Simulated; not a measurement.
# Fe2Br6Cs2, r2SCAN: a self-consistent calculation at fixed positions

Program: an electronic-structure code (development build), plane waves with its own PAW datasets. The cell is a known structure type with other elements put in, at an estimated volume. It was generated, and needn't be a real material.

## Input

Lengths are in Å, energies in eV and positions fractional. Keys for the starting density, mixing and convergence are left out.

```yaml
crystal:
  lattice:
    - [5.35961446, 0.0, 0.0]
    - [0.0, 5.35961446, 0.0]
    - [0.0, 0.0, 10.71922893]
  atoms:
    - { symbol: Fe, position: [0.0, 0.0, 0.0], spin: 4.0 }
    - { symbol: Fe, position: [0.0, 0.0, 0.5], spin: -4.0 }
    - { symbol: Br, position: [0.5, 0.0, 0.0] }
    - { symbol: Br, position: [0.5, 0.0, 0.5] }
    - { symbol: Br, position: [0.0, 0.5, 0.0] }
    - { symbol: Br, position: [0.0, 0.5, 0.5] }
    - { symbol: Br, position: [0.0, 0.0, 0.25] }
    - { symbol: Br, position: [0.0, 0.0, 0.75] }
    - { symbol: Cs, position: [0.5, 0.5, 0.25] }
    - { symbol: Cs, position: [0.5, 0.5, 0.75] }
kpoints:
  mp_grid: { grid: [4, 4, 2], shift: [0.5, 0.5, 0.0] }
magnetization:
  spin_polarized: true
scf:
  occupations: { method: gaussian, width: 0.0107 }
hamiltonian:
  pseudopotentials: { kind: paw }
  xc: r2scan
basis:
  ecutwfc: 500
```

## Result

- Free energy: -37113.1743 eV per cell, -3711.3174 eV per atom (its zero depends on the PAW datasets)
- Energy extrapolated to zero smearing: -37113.1743 eV per cell
- Valence electrons: 92
- k-points at the start of the run: 6
- Spin: collinear
- Total spin moment of the cell: about 0.0 μB

Electrons near each atom are the smooth valence density's integral over a sphere (radii in Å: Fe 1.40, Br 1.40, Cs 1.40). The spheres may overlap, only waves up to 11 Å⁻¹ are summed, and the values aren't ionic charges. The spin moments are the program's own, from other spheres that don't overlap.

| Atom | Electrons | Spin moment, μB |
|---|---|---|
| Fe 1 | 14.83 | 3.59 |
| Fe 2 | 14.83 | -3.59 |
| Br 3 | 6.14 | 0.04 |
| Br 4 | 6.14 | -0.04 |
| Br 5 | 6.14 | 0.04 |
| Br 6 | 6.14 | -0.04 |
| Br 7 | 6.13 | 0.00 |
| Br 8 | 6.13 | 0.00 |
| Cs 9 | 6.69 | 0.00 |
| Cs 10 | 6.69 | 0.00 |

Long-wave Fourier components of the smooth valence density, as the integral over the cell of the density times exp(-iG·r), in electrons:

| h k l | d, Å | Re | Im |
|---|---|---|---|
| 0 0 2 | 5.360 | 26.5 | 0.00 |
| 0 1 0 | 5.360 | 26.3 | 0.00 |
| 1 0 0 | 5.360 | 26.3 | 0.00 |
| 0 1 2 | 3.790 | 25.5 | 0.00 |
| 0 1 -2 | 3.790 | 25.5 | 0.00 |
| 1 0 2 | 3.790 | 25.5 | 0.00 |
| 1 0 -2 | 3.790 | 25.5 | 0.00 |
| 1 1 0 | 3.790 | 25.5 | 0.00 |
| 1 -1 0 | 3.790 | 25.5 | 0.00 |
| 1 1 2 | 3.094 | -1.72 | 0.00 |
| 1 1 -2 | 3.094 | -1.72 | 0.00 |
| 1 -1 2 | 3.094 | -1.72 | 0.00 |
| 1 -1 -2 | 3.094 | -1.72 | 0.00 |
| 0 0 4 | 2.680 | 39.5 | 0.00 |

This state isn't known to be the ground state.
